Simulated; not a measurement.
# CdCrF6Sn2S2Ru3, PBE +U: a self-consistent calculation at fixed positions

Program: an electronic-structure code (development build), plane waves with its own PAW datasets. The cell is a stack of two films. It was generated, and needn't be a real material.

## Input

Lengths are in Å, energies in eV and positions fractional. Keys for the starting density, mixing and convergence are left out.

```yaml
crystal:
  lattice:
    - [5.381796, -0.018944, 0.047056]
    - [2.681755, -4.882716, 0.030587]
    - [0.085191, -0.01446, 9.591281]
  atoms:
    - { symbol: Cd, position: [0.335271, 0.142914, 0.151766] }
    - { symbol: Cr, position: [0.623693, 0.538414, 0.371625], spin: 3.0 }
    - { symbol: F, position: [0.29769, 0.512443, 0.03123] }
    - { symbol: F, position: [0.43727, 0.318823, 0.325733] }
    - { symbol: F, position: [0.860859, 0.412832, 0.207947] }
    - { symbol: F, position: [0.358655, 0.817345, 0.272364] }
    - { symbol: F, position: [0.831954, 0.727358, 0.395687] }
    - { symbol: F, position: [0.790743, 0.929257, 0.090985] }
    - { symbol: Sn, position: [0.624041, 0.072164, 0.890576] }
    - { symbol: S, position: [0.251723, 0.723545, 0.75057] }
    - { symbol: S, position: [0.666777, 0.127946, 0.547808] }
    - { symbol: Ru, position: [0.454238, 0.907484, 0.652856], spin: 2.0 }
    - { symbol: Ru, position: [0.631358, 0.58585, 0.892832], spin: 2.0 }
    - { symbol: Ru, position: [0.13578, 0.068581, 0.89189], spin: 2.0 }
    - { symbol: Sn, position: [0.991986, 0.386202, 0.664221] }
kpoints:
  mp_grid: { grid: [4, 4, 2], shift: [0.0, 0.5, 0.0] }
magnetization:
  spin_polarized: true
scf:
  occupations: { method: gaussian, width: 0.1859 }
  lower_state_search: "off"
hamiltonian:
  pseudopotentials: { kind: paw }
  xc: pbe
  hubbard:
    projectors: all-electron-ortho-atomic
    sites: [{ species: Cr, l: d, u_eff: 1.6 }]
basis:
  ecutwfc: 420
```

## Result

- Free energy: -47965.8855 eV per cell, -3197.7257 eV per atom (its zero depends on the PAW datasets)
- Energy extrapolated to zero smearing: -47965.8266 eV per cell
- Valence electrons: 164
- k-points at the start of the run: 16
- Spin: collinear
- Total spin moment of the cell: about 2.9 μB

Electrons near each atom are the smooth valence density's integral over a sphere (radii in Å: Cd 1.40, Cr 1.40, F 0.96, Sn 1.40, S 1.32, Ru 1.40). The spheres may overlap, only waves up to 11 Å⁻¹ are summed, and the values aren't ionic charges. The spin moments are the program's own, from other spheres that don't overlap.

| Atom | Electrons | Spin moment, μB |
|---|---|---|
| Cd 1 | 18.76 | 0.00 |
| Cr 2 | 13.86 | 2.29 |
| F 3 | 6.62 | 0.00 |
| F 4 | 6.71 | 0.00 |
| F 5 | 6.68 | -0.01 |
| F 6 | 6.75 | 0.02 |
| F 7 | 6.67 | 0.02 |
| F 8 | 6.67 | 0.00 |
| Sn 9 | 12.37 | 0.00 |
| S 10 | 5.99 | 0.00 |
| S 11 | 5.23 | -0.12 |
| Ru 12 | 15.58 | -0.07 |
| Ru 13 | 15.11 | 0.01 |
| Ru 14 | 15.36 | 0.05 |
| Sn 15 | 12.23 | -0.01 |

Eigenvalues of the Hubbard occupation matrices (spin up; spin down):

- Cr 2 3d: 0.29 0.34 0.96 0.97 0.98; 0.09 0.10 0.11 0.17 0.21

Long-wave Fourier components of the smooth valence density, as its integral over the cell times exp(-iG·r), in electrons:

| h k l | d, Å | Re | Im |
|---|---|---|---|
| 0 0 1 | 9.590 | 19.6 | 4.07 |
| 0 1 0 | 4.873 | 7.65 | -6.48 |
| 0 0 2 | 4.795 | -14.1 | 9.20 |
| 1 1 0 | 4.714 | -21.2 | -30.2 |
| 1 0 0 | 4.708 | -31.1 | 0.56 |
| 0 1 1 | 4.350 | 9.09 | 1.04 |
| 0 1 -1 | 4.339 | 21.2 | -22.1 |
| 1 1 1 | 4.259 | 13.6 | 8.18 |
| 1 0 1 | 4.250 | -2.23 | -2.78 |
| 1 0 -1 | 4.203 | 1.10 | -20.2 |
| 1 1 -1 | 4.203 | -11.1 | 1.62 |
| 0 1 2 | 3.423 | -11.5 | -13.0 |
| 0 1 -2 | 3.413 | 14.5 | 18.0 |
| 1 1 2 | 3.390 | 12.5 | 49.1 |

This state isn't known to be the ground state.
